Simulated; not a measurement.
# Cu4Si2Zr3, r2SCAN: a self-consistent calculation at fixed positions

Program: an electronic-structure code (development build), plane waves with its own PAW datasets. The cell is strained, with displaced atoms. It was generated, and needn't be a real material.

## Input

Lengths are in Å, energies in eV and positions fractional. Keys for the starting density, mixing and convergence are left out.

```yaml
crystal:
  lattice:
    - [3.087639, 5.621891, -0.147682]
    - [-3.121263, 5.641304, -0.106418]
    - [-0.025774, -0.091633, 4.00218]
  atoms:
    - { symbol: Cu, position: [0.980121, 0.004929, 0.506643] }
    - { symbol: Cu, position: [0.238086, 0.759686, 0.010644] }
    - { symbol: Cu, position: [0.746572, 0.003867, 0.990093] }
    - { symbol: Cu, position: [0.014262, 0.251544, 0.038795] }
    - { symbol: Si, position: [0.32506, 0.390503, 0.014007] }
    - { symbol: Si, position: [0.696082, 0.668594, 0.053323] }
    - { symbol: Zr, position: [0.550525, 0.439275, 0.516061] }
    - { symbol: Zr, position: [0.405957, 0.963274, 0.518174] }
    - { symbol: Zr, position: [0.999865, 0.565947, 0.509756] }
kpoints:
  mp_grid: { grid: [4, 4, 5], shift: [0.5, 0.0, 0.5] }
magnetization:
  spin_polarized: false
scf:
  occupations: { method: gaussian, width: 0.1484 }
  lower_state_search: "off"
hamiltonian:
  pseudopotentials: { kind: paw }
  xc: r2scan
basis:
  ecutwfc: 500
```

## Result

- Free energy: -40391.2350 eV per cell, -4487.9150 eV per atom (its zero depends on the PAW datasets)
- Energy extrapolated to zero smearing: -40391.2195 eV per cell
- Valence electrons: 120
- k-points at the start of the run: 40
- Spin: not polarised

Electrons near each atom are the smooth valence density's integral over a sphere (radii in Å: Cu 1.40, Si 1.40, Zr 1.40). The spheres may overlap, only waves up to 11 Å⁻¹ are summed, and the values aren't ionic charges.

| Atom | Electrons |
|---|---|
| Cu 1 | 18.81 |
| Cu 2 | 19.02 |
| Cu 3 | 18.73 |
| Cu 4 | 18.77 |
| Si 5 | 3.92 |
| Si 6 | 3.83 |
| Zr 7 | 10.15 |
| Zr 8 | 10.00 |
| Zr 9 | 10.24 |

Long-wave Fourier components of the smooth valence density, as its integral over the cell times exp(-iG·r), in electrons:

| h k l | d, Å | Re | Im |
|---|---|---|---|
| 1 1 0 | 5.627 | 25.0 | 0.09 |
| 0 1 0 | 5.451 | 23.9 | 2.12 |
| 1 0 0 | 5.421 | 26.0 | -1.50 |
| 0 0 1 | 3.999 | 12.4 | -2.02 |
| 1 1 -1 | 3.332 | 5.93 | 1.28 |
| 1 0 -1 | 3.271 | 6.16 | 2.15 |
| 0 1 -1 | 3.240 | 7.07 | -2.58 |
| 1 2 0 | 3.220 | -0.98 | 18.5 |
| 0 1 1 | 3.208 | 2.35 | 0.68 |
| 2 1 0 | 3.201 | -10.3 | -17.3 |
| 1 1 1 | 3.192 | -3.19 | 1.40 |
| 1 0 1 | 3.168 | 2.46 | -5.29 |
| 1 -1 0 | 3.104 | -3.82 | 21.7 |
| 2 2 0 | 2.814 | 7.65 | 8.62 |

This state isn't known to be the ground state.
